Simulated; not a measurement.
# Si2CaCu2, a composed functional: a self-consistent calculation at fixed positions

Program: an electronic-structure code (development build), plane waves with its own PAW datasets. The cell is strained, with displaced atoms. It was generated, and needn't be a real material.

## Input

Lengths are in Å, energies in eV and positions fractional. Keys for the starting density, mixing and convergence are left out.

```yaml
crystal:
  lattice:
    - [0.001698, 4.126613, 0.005178]
    - [4.054855, 0.001698, -0.016762]
    - [2.049021, 2.057747, -5.079974]
  atoms:
    - { symbol: Si, position: [0.380827, 0.371263, 0.235924] }
    - { symbol: Si, position: [0.601384, 0.601885, 0.789344] }
    - { symbol: Ca, position: [0.986436, 0.006876, 0.033077] }
    - { symbol: Cu, position: [0.73765, 0.244335, 0.507737] }
    - { symbol: Cu, position: [0.234572, 0.76001, 0.486694] }
kpoints:
  mp_grid: { grid: [5, 5, 4], shift: [0.0, 0.0, 0.5] }
magnetization:
  spin_polarized: false
scf:
  occupations: { method: fermi_dirac }
  lower_state_search: "off"
hamiltonian:
  pseudopotentials: { kind: paw }
  xc: { exchange: r2scan, correlation: pbe }
basis:
  ecutwfc: 500
```

## Result

- Free energy: -16362.9551 eV per cell, -3272.5910 eV per atom (its zero depends on the PAW datasets)
- Energy extrapolated to zero smearing: -16362.9335 eV per cell
- Valence electrons: 56
- k-points at the start of the run: 50
- Spin: not polarised

Electrons near each atom are the smooth valence density's integral over a sphere (radii in Å: Si 1.40, Ca 1.40, Cu 1.40). The spheres may overlap, only waves up to 11 Å⁻¹ are summed, and the values aren't ionic charges.

| Atom | Electrons |
|---|---|
| Si 1 | 3.64 |
| Si 2 | 3.48 |
| Ca 3 | 8.47 |
| Cu 4 | 18.59 |
| Cu 5 | 18.61 |

Long-wave Fourier components of the smooth valence density, as its integral over the cell times exp(-iG·r), in electrons:

| h k l | d, Å | Re | Im |
|---|---|---|---|
| 0 0 1 | 5.074 | -25.7 | -2.30 |
| 1 0 0 | 3.826 | 4.10 | 0.43 |
| 1 0 1 | 3.819 | 1.39 | -1.01 |
| 0 1 1 | 3.776 | 4.12 | -1.68 |
| 0 1 0 | 3.755 | 5.49 | -0.56 |
| 1 1 1 | 2.893 | -21.3 | -3.39 |
| 1 -1 0 | 2.891 | -21.2 | -2.27 |
| 1 0 -1 | 2.619 | 6.91 | 1.61 |
| 1 0 2 | 2.613 | 9.13 | -1.19 |
| 0 1 2 | 2.608 | 2.74 | -2.26 |
| 0 1 -1 | 2.587 | 2.30 | 1.00 |
| 0 0 2 | 2.537 | 29.7 | -0.83 |
| 1 -1 -1 | 2.520 | 31.3 | 3.80 |
| 1 1 2 | 2.518 | 31.0 | 1.15 |

This state isn't known to be the ground state.
